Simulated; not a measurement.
# Mn4P4Li4, PBE +U: a self-consistent calculation at fixed positions

Program: an electronic-structure code (development build), plane waves with its own PAW datasets. The cell is a slab in vacuum. It was generated, and needn't be a real material.

## Input

Lengths are in Å, energies in eV and positions fractional. Keys for the starting density, mixing and convergence are left out.

```yaml
crystal:
  lattice:
    - [6.162498, 0.0, 0.0]
    - [-0.178302, -4.032977, 0.0]
    - [0.0, 0.0, 23.60828583]
  atoms:
    - { symbol: Mn, position: [0.020602, 0.988992, 0.45631364], spin: 4.5 }
    - { symbol: Mn, position: [0.06554, 0.995328, 0.63897559], spin: 4.5 }
    - { symbol: Mn, position: [0.011269, 0.508699, 0.36313666], spin: 4.5 }
    - { symbol: Mn, position: [0.043235, 0.479942, 0.54861446], spin: 4.5 }
    - { symbol: P, position: [0.793171, 0.498999, 0.45513161] }
    - { symbol: P, position: [0.836879, 0.485898, 0.63928147] }
    - { symbol: P, position: [0.243784, 0.002553, 0.36004308] }
    - { symbol: P, position: [0.284809, 9.9e-05, 0.54861372] }
    - { symbol: Li, position: [0.524952, 0.987396, 0.45591074] }
    - { symbol: Li, position: [0.565311, 0.984589, 0.63995692] }
    - { symbol: Li, position: [0.50583, 0.498439, 0.3638884] }
    - { symbol: Li, position: [0.549759, 0.495936, 0.54550607] }
kpoints:
  mp_grid: { grid: [3, 5, 1], shift: [0.5, 0.5, 0.0] }
magnetization:
  spin_polarized: true
scf:
  occupations: { method: fermi_dirac }
hamiltonian:
  pseudopotentials: { kind: paw }
  xc: pbe
  hubbard:
    projectors: all-electron-ortho-atomic
    sites: [{ species: Mn, l: d, u_eff: 6.8 }]
efield:
  axis: 3
  dipole_correction: true
basis:
  ecutwfc: 420
```

## Result

- Free energy: -19432.9767 eV per cell, -1619.4147 eV per atom (its zero depends on the PAW datasets)
- Energy extrapolated to zero smearing: -19432.9762 eV per cell
- Valence electrons: 92
- k-points at the start of the run: 8
- Spin: collinear
- Total spin moment of the cell: about 0.0 μB

Electrons near each atom are the smooth valence density's integral over a sphere (radii in Å: Mn 1.40, P 1.39, Li 1.40). The spheres may overlap, only waves up to 11 Å⁻¹ are summed, and the values aren't ionic charges. The spin moments are the program's own, from other spheres that don't overlap.

| Atom | Electrons | Spin moment, μB |
|---|---|---|
| Mn 1 | 14.04 | -4.29 |
| Mn 2 | 13.96 | -4.37 |
| Mn 3 | 13.93 | 4.35 |
| Mn 4 | 14.07 | 4.36 |
| P 5 | 4.70 | 0.00 |
| P 6 | 4.59 | 0.02 |
| P 7 | 4.54 | -0.03 |
| P 8 | 4.66 | 0.00 |
| Li 9 | 2.68 | 0.01 |
| Li 10 | 2.54 | 0.00 |
| Li 11 | 2.57 | 0.00 |
| Li 12 | 2.70 | -0.01 |

Long-wave Fourier components of the smooth valence density, as its integral over the cell times exp(-iG·r), in electrons:

| h k l | d, Å | Re | Im |
|---|---|---|---|
| 0 0 1 | 23.608 | -73.0 | 0.73 |
| 0 0 2 | 11.804 | 29.7 | -0.91 |
| 0 0 3 | 7.869 | 8.96 | 0.51 |
| 1 0 0 | 6.157 | 44.7 | -10.1 |
| 1 0 1 | 5.957 | -36.0 | 8.39 |
| 1 0 -1 | 5.957 | -34.7 | 7.00 |
| 0 0 4 | 5.902 | -21.5 | -0.01 |
| 1 0 2 | 5.459 | 12.6 | -2.74 |
| 1 0 -2 | 5.459 | 15.0 | -1.86 |
| 1 0 3 | 4.849 | 10.7 | -3.18 |
| 1 0 -3 | 4.849 | 0.55 | -1.72 |
| 0 0 5 | 4.722 | 9.00 | -0.12 |
| 1 0 4 | 4.261 | -20.2 | 5.63 |
| 1 0 -4 | 4.261 | -3.65 | 1.93 |

This state isn't known to be the ground state.
